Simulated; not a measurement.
# ZnCl2, a composed functional: a self-consistent calculation at fixed positions

Program: an electronic-structure code (development build), plane waves with its own PAW datasets. The cell is a known structure type with other elements put in, then strained and with its atoms displaced. It was generated, and needn't be a real material.

## Input

Lengths are in Å, energies in eV and positions fractional. Keys for the starting density, mixing and convergence are left out.

```yaml
crystal:
  lattice:
    - [1.147732, -3.410858, 0.044771]
    - [-0.024711, 1.917805, -3.094131]
    - [5.924823, -0.024429, 0.031867]
  atoms:
    - { symbol: Zn, position: [0.001618, 0.996896, 0.001266] }
    - { symbol: Cl, position: [0.497223, 0.754973, 0.754373] }
    - { symbol: Cl, position: [0.489953, 0.241521, 0.24775] }
kpoints:
  mp_grid: { grid: [6, 6, 3], shift: [0.5, 0.5, 0.0] }
magnetization:
  spin_polarized: false
scf:
  occupations: { method: fermi_dirac, width: 0.0746 }
  lower_state_search: "off"
hamiltonian:
  pseudopotentials: { kind: paw }
  xc: { exchange: slater, correlation: lyp }
basis:
  ecutwfc: 420
```

## Result

- Free energy: -5270.9399 eV per cell, -1756.9800 eV per atom (its zero depends on the PAW datasets)
- Energy extrapolated to zero smearing: -5270.9399 eV per cell
- Valence electrons: 26
- k-points at the start of the run: 54
- Spin: not polarised

Electrons near each atom are the smooth valence density's integral over a sphere (radii in Å: Zn 1.40, Cl 1.28). The spheres may overlap, only waves up to 11 Å⁻¹ are summed, and the values aren't ionic charges.

| Atom | Electrons |
|---|---|
| Zn 1 | 11.18 |
| Cl 2 | 6.16 |
| Cl 3 | 6.16 |

Long-wave Fourier components of the smooth valence density, as the integral over the cell of the density times exp(-iG·r), in electrons:

| h k l | d, Å | Re | Im |
|---|---|---|---|
| 0 0 1 | 5.509 | 10.7 | -0.08 |
| 1 -1 0 | 3.079 | 8.31 | -0.26 |
| 0 1 0 | 3.072 | 8.74 | 0.17 |
| 1 0 1 | 3.050 | 8.10 | -0.16 |
| 1 -1 1 | 2.961 | 1.49 | -0.47 |
| 0 1 1 | 2.925 | 1.59 | 0.07 |
| 1 0 0 | 2.875 | 1.68 | -0.35 |
| 0 0 2 | 2.755 | 2.00 | -0.05 |
| 1 0 2 | 2.501 | 12.6 | -0.06 |
| 0 1 -1 | 2.492 | 12.5 | 0.29 |
| 1 -1 -1 | 2.478 | 12.4 | 0.01 |
| 1 -1 2 | 2.303 | 6.94 | -0.33 |
| 0 1 2 | 2.272 | 6.63 | 0.03 |
| 1 0 -1 | 2.234 | 6.90 | -0.02 |

This state isn't known to be the ground state.
